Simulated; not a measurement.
# Na2O2Hg, HSE06: a self-consistent calculation at fixed positions

Program: an electronic-structure code (development build), plane waves with its own PAW datasets. The cell is strained, with displaced atoms. It was generated, and needn't be a real material.

## Input

Lengths are in Å, energies in eV and positions fractional. Keys for the starting density, mixing and convergence are left out.

```yaml
crystal:
  lattice:
    - [-0.033595, 3.441501, -0.145791]
    - [3.338085, -0.033595, 0.069464]
    - [1.516973, 1.987861, -6.842363]
  atoms:
    - { symbol: Na, position: [0.324704, 0.320055, 0.352518] }
    - { symbol: Na, position: [0.660006, 0.672574, 0.65253] }
    - { symbol: O, position: [0.132005, 0.136947, 0.713522] }
    - { symbol: O, position: [0.860289, 0.856199, 0.294425] }
    - { symbol: Hg, position: [0.999927, 0.995582, 0.003819] }
kpoints:
  mp_grid: { grid: [3, 3, 2], shift: [0, 0, 0] }
magnetization:
  spin_polarized: false
scf:
  occupations: { method: fermi_dirac }
hamiltonian:
  pseudopotentials: { kind: paw }
  xc: hse06
basis:
  ecutwfc: 420
```

## Result

The hybrid ran on the mesh above. Its free energy and density were then corrected to a 6×6×3 mesh, by adding the change that a PBE run showed between the two meshes.

- Free energy: -17924.3727 eV per cell, -3584.8745 eV per atom (its zero depends on the PAW datasets)
- Valence electrons: 50
- k-points at the start of the run: 10
- Spin: not polarised

Electrons near each atom are the smooth valence density's integral over a sphere (radii in Å: Na 1.40, O 0.95, Hg 1.40). The spheres may overlap, only waves up to 11 Å⁻¹ are summed, and the values aren't ionic charges.

| Atom | Electrons |
|---|---|
| Na 1 | 8.37 |
| Na 2 | 8.38 |
| O 3 | 5.64 |
| O 4 | 5.65 |
| Hg 5 | 18.87 |

Long-wave Fourier components of the smooth valence density, as the integral over the cell of the density times exp(-iG·r), in electrons:

| h k l | d, Å | Re | Im |
|---|---|---|---|
| 0 0 1 | 6.782 | 5.23 | -0.20 |
| 1 0 1 | 3.395 | 13.4 | -0.51 |
| 0 0 2 | 3.391 | 0.56 | -0.08 |
| 0 1 0 | 3.269 | 13.2 | 0.36 |
| 1 0 0 | 3.263 | 12.8 | -0.17 |
| 0 1 1 | 3.210 | 12.4 | -0.02 |
| 1 0 2 | 2.850 | 16.4 | -0.14 |
| 0 1 -1 | 2.736 | 16.4 | 0.73 |
| 0 1 2 | 2.635 | 15.9 | -0.11 |
| 1 0 -1 | 2.630 | 16.3 | 0.71 |
| 1 -1 0 | 2.413 | 29.5 | 0.04 |
| 1 1 1 | 2.372 | 29.0 | 0.85 |
| 1 -1 1 | 2.339 | 0.13 | -0.52 |
| 0 0 3 | 2.261 | 25.5 | -1.58 |

This state isn't known to be the ground state.
